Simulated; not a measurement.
# ZnWO6Sr2, PBEsol: a self-consistent calculation at fixed positions

Program: an electronic-structure code (development build), plane waves with its own PAW datasets. The cell is strained, with displaced atoms. It was generated, and needn't be a real material.

## Input

Lengths are in Å, energies in eV and positions fractional. Keys for the starting density, mixing and convergence are left out.

```yaml
crystal:
  lattice:
    - [0.057331, 3.858546, 3.934458]
    - [4.214025, -0.074931, 4.06672]
    - [4.061957, 3.83874, 0.077137]
  atoms:
    - { symbol: Zn, position: [0.500163, 0.49906, 0.507157] }
    - { symbol: W, position: [0.001657, 0.001254, 0.007039] }
    - { symbol: O, position: [0.730045, 0.266909, 0.271726] }
    - { symbol: O, position: [0.290369, 0.747614, 0.2515] }
    - { symbol: O, position: [0.280061, 0.708391, 0.734594] }
    - { symbol: O, position: [0.721348, 0.269665, 0.728531] }
    - { symbol: O, position: [0.25559, 0.27551, 0.74285] }
    - { symbol: O, position: [0.708442, 0.723633, 0.28367] }
    - { symbol: Sr, position: [0.262089, 0.255241, 0.253574] }
    - { symbol: Sr, position: [0.76238, 0.758505, 0.748205] }
kpoints:
  mp_grid: { grid: [4, 4, 4], shift: [0.5, 0.0, 0.5] }
magnetization:
  spin_polarized: false
scf:
  occupations: { method: fermi_dirac, width: 0.0641 }
  lower_state_search: "off"
hamiltonian:
  pseudopotentials: { kind: paw }
  xc: pbesol
basis:
  ecutwfc: 420
```

## Result

- Free energy: -23889.1104 eV per cell, -2388.9110 eV per atom (its zero depends on the PAW datasets)
- Energy extrapolated to zero smearing: -23889.1027 eV per cell
- Valence electrons: 82
- k-points at the start of the run: 32
- Spin: not polarised

Electrons near each atom are the smooth valence density's integral over a sphere (radii in Å: Zn 1.40, W 1.40, O 0.95, Sr 1.40). The spheres may overlap, only waves up to 11 Å⁻¹ are summed, and the values aren't ionic charges.

| Atom | Electrons |
|---|---|
| Zn 1 | 14.33 |
| W 2 | 12.12 |
| O 3 | 5.61 |
| O 4 | 5.66 |
| O 5 | 5.63 |
| O 6 | 5.69 |
| O 7 | 5.65 |
| O 8 | 5.67 |
| Sr 9 | 8.03 |
| Sr 10 | 8.03 |

Long-wave Fourier components of the smooth valence density, as its integral over the cell times exp(-iG·r), in electrons:

| h k l | d, Å | Re | Im |
|---|---|---|---|
| 0 1 0 | 4.734 | -4.15 | -0.24 |
| 1 1 1 | 4.616 | -5.66 | -0.20 |
| 1 0 0 | 4.534 | -5.47 | -0.10 |
| 0 0 1 | 4.506 | -3.54 | 0.12 |
| 0 1 1 | 4.104 | 17.2 | -1.57 |
| 1 1 0 | 3.958 | 17.2 | -0.22 |
| 1 0 1 | 3.885 | 17.0 | -0.41 |
| 1 2 1 | 2.925 | 16.0 | -4.17 |
| 1 -1 0 | 2.855 | 15.7 | 1.34 |
| 0 1 -1 | 2.791 | 15.0 | 1.46 |
| 1 1 2 | 2.789 | 14.9 | -3.27 |
| 1 0 -1 | 2.778 | 15.0 | -2.37 |
| 2 1 1 | 2.755 | 15.4 | -3.19 |
| 0 2 1 | 2.510 | -0.33 | 0.49 |

This state isn't known to be the ground state.
